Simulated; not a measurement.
# ReO6MgLa2, a composed functional: a self-consistent calculation at fixed positions

Program: an electronic-structure code (development build), plane waves with its own PAW datasets. The cell is a known structure type with other elements put in, at an estimated volume. It was generated, and needn't be a real material.

## Input

Lengths are in Å, energies in eV and positions fractional. Keys for the starting density, mixing and convergence are left out.

```yaml
crystal:
  lattice:
    - [0.0, 5.554869, 0.0]
    - [5.554869, 0.0, 0.0]
    - [2.777434, 2.777434, -3.95027]
  atoms:
    - { symbol: Re, position: [0.0, 0.0, 0.0] }
    - { symbol: O, position: [0.2466, 0.2466, 0.0] }
    - { symbol: O, position: [0.2466, 0.7534, 0.0] }
    - { symbol: O, position: [0.7534, 0.7534, 0.0] }
    - { symbol: O, position: [0.7534, 0.2466, 0.0] }
    - { symbol: Mg, position: [0.5, 0.5, 0.0] }
    - { symbol: O, position: [0.2471, 0.2471, 0.5058] }
    - { symbol: O, position: [0.7529, 0.7529, 0.4942] }
    - { symbol: La, position: [0.75, 0.25, 0.5] }
    - { symbol: La, position: [0.25, 0.75, 0.5] }
kpoints:
  mp_grid: { grid: [4, 4, 5], shift: [0.0, 0.0, 0.0] }
magnetization:
  spin_polarized: false
scf:
  occupations: { method: fermi_dirac }
  lower_state_search: "off"
hamiltonian:
  pseudopotentials: { kind: paw }
  xc: { exchange: pbe, correlation: vwn5 }
basis:
  ecutwfc: 420
```

## Result

- Free energy: -28986.7472 eV per cell, -2898.6747 eV per atom (its zero depends on the PAW datasets)
- Energy extrapolated to zero smearing: -28986.6382 eV per cell
- Valence electrons: 83
- k-points at the start of the run: 27
- Spin: not polarised

Electrons near each atom are the smooth valence density's integral over a sphere (radii in Å: Re 1.40, O 0.95, Mg 1.40, La 1.40). The spheres may overlap, only waves up to 11 Å⁻¹ are summed, and the values aren't ionic charges.

| Atom | Electrons |
|---|---|
| Re 1 | 14.75 |
| O 2 | 5.81 |
| O 3 | 5.81 |
| O 4 | 5.81 |
| O 5 | 5.81 |
| Mg 6 | 10.26 |
| O 7 | 5.80 |
| O 8 | 5.80 |
| La 9 | 8.14 |
| La 10 | 8.14 |

Long-wave Fourier components of the smooth valence density, as its integral over the cell times exp(-iG·r), in electrons:

| h k l | d, Å | Re | Im |
|---|---|---|---|
| 1 0 1 | 4.544 | 3.44 | 0.00 |
| 0 1 0 | 4.544 | 3.44 | 0.00 |
| 0 1 1 | 4.544 | 3.44 | 0.00 |
| 1 0 0 | 4.544 | 3.44 | 0.00 |
| 0 0 1 | 3.950 | 16.9 | 0.00 |
| 1 1 1 | 3.928 | 16.9 | 0.00 |
| 1 -1 0 | 3.928 | 16.9 | 0.00 |
| 1 -1 1 | 2.785 | 12.9 | 0.00 |
| 1 1 0 | 2.785 | 12.9 | 0.00 |
| 1 1 2 | 2.785 | 12.9 | 0.00 |
| 1 -1 -1 | 2.785 | 12.9 | 0.00 |
| 0 2 1 | 2.777 | 12.8 | 0.00 |
| 2 0 1 | 2.777 | 12.8 | 0.00 |
| 1 0 2 | 2.380 | -0.31 | 0.00 |

This state isn't known to be the ground state.
